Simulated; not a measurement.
# Cl2O7Tl3, a composed functional: a self-consistent calculation at fixed positions

Program: an electronic-structure code (development build), plane waves with its own PAW datasets. The system is an isolated atom, molecule or cluster in a periodic box.

## Input

Lengths are in Å, energies in eV and positions fractional. Keys for the starting density, mixing and convergence are left out.

```yaml
crystal:
  lattice:
    - [13.788758, 0.0, 0.0]
    - [0.0, 12.773556, 0.0]
    - [0.0, 0.0, 15.893236]
  atoms:
    - { symbol: Cl, position: [0.55480055, 0.498358442, 0.416015319] }
    - { symbol: O, position: [0.570325645, 0.375974969, 0.428267207] }
    - { symbol: O, position: [0.647917951, 0.561446109, 0.453469297] }
    - { symbol: O, position: [0.455014489, 0.532403638, 0.465395645] }
    - { symbol: O, position: [0.544327304, 0.526382066, 0.316474505] }
    - { symbol: Tl, position: [0.715482487, 0.676317141, 0.298740094] }
    - { symbol: Tl, position: [0.567408665, 0.307130062, 0.246843569] }
    - { symbol: Tl, position: [0.541774371, 0.692869938, 0.58660596] }
    - { symbol: O, position: [0.371207685, 0.544041909, 0.608436591] }
    - { symbol: Cl, position: [0.380189441, 0.517531848, 0.705936303] }
    - { symbol: O, position: [0.473153633, 0.579125812, 0.746185198] }
    - { symbol: O, position: [0.284517513, 0.551278413, 0.753156431] }
kpoints:
  mp_grid: { grid: [1, 1, 1], shift: [0.0, 0.0, 0.0] }
magnetization:
  spin_polarized: true
scf:
  occupations: { method: fermi_dirac }
hamiltonian:
  pseudopotentials: { kind: paw }
  xc: { exchange: r2scan, correlation: pbe }
basis:
  ecutwfc: 500
```

## Result

- Free energy: -40494.7015 eV per cell, -3374.5585 eV per atom (its zero depends on the PAW datasets)
- Energy extrapolated to zero smearing: -40494.6630 eV per cell
- Valence electrons: 95
- k-points at the start of the run: 1
- Spin: collinear
- Total spin moment of the cell: about -1.0 μB

Electrons near each atom are the smooth valence density's integral over a sphere (radii in Å: Cl 1.28, O 0.95, Tl 1.40). The spheres may overlap, only waves up to 11 Å⁻¹ are summed, and the values aren't ionic charges. The spin moments are the program's own, from other spheres that don't overlap.

| Atom | Electrons | Spin moment, μB |
|---|---|---|
| Cl 1 | 8.11 | -0.01 |
| O 2 | 5.68 | 0.00 |
| O 3 | 5.65 | 0.00 |
| O 4 | 5.59 | -0.01 |
| O 5 | 5.66 | -0.01 |
| Tl 6 | 11.10 | -0.10 |
| Tl 7 | 11.09 | -0.07 |
| Tl 8 | 11.05 | 0.00 |
| O 9 | 5.71 | 0.00 |
| Cl 10 | 7.77 | 0.00 |
| O 11 | 5.66 | 0.00 |
| O 12 | 5.71 | 0.00 |

Long-wave Fourier components of the smooth valence density, as its integral over the cell times exp(-iG·r), in electrons:

| h k l | d, Å | Re | Im |
|---|---|---|---|
| 0 0 1 | 15.893 | -46.0 | -9.78 |
| 1 0 0 | 13.789 | -68.8 | 13.8 |
| 0 1 0 | 12.774 | -65.9 | 18.3 |
| 1 0 1 | 10.415 | 69.5 | -3.43 |
| 1 0 -1 | 10.415 | 3.21 | -15.2 |
| 0 1 1 | 9.956 | 20.7 | -14.6 |
| 0 1 -1 | 9.956 | 47.1 | -13.8 |
| 1 1 0 | 9.371 | 43.6 | -8.70 |
| 1 -1 0 | 9.371 | 52.5 | 5.99 |
| 1 1 1 | 8.072 | -28.2 | 20.6 |
| 1 1 -1 | 8.072 | -17.0 | 8.92 |
| 1 -1 1 | 8.072 | -72.0 | -13.9 |
| 1 -1 -1 | 8.072 | 9.29 | 3.12 |
| 0 0 2 | 7.947 | -18.5 | 7.03 |

This state isn't known to be the ground state.
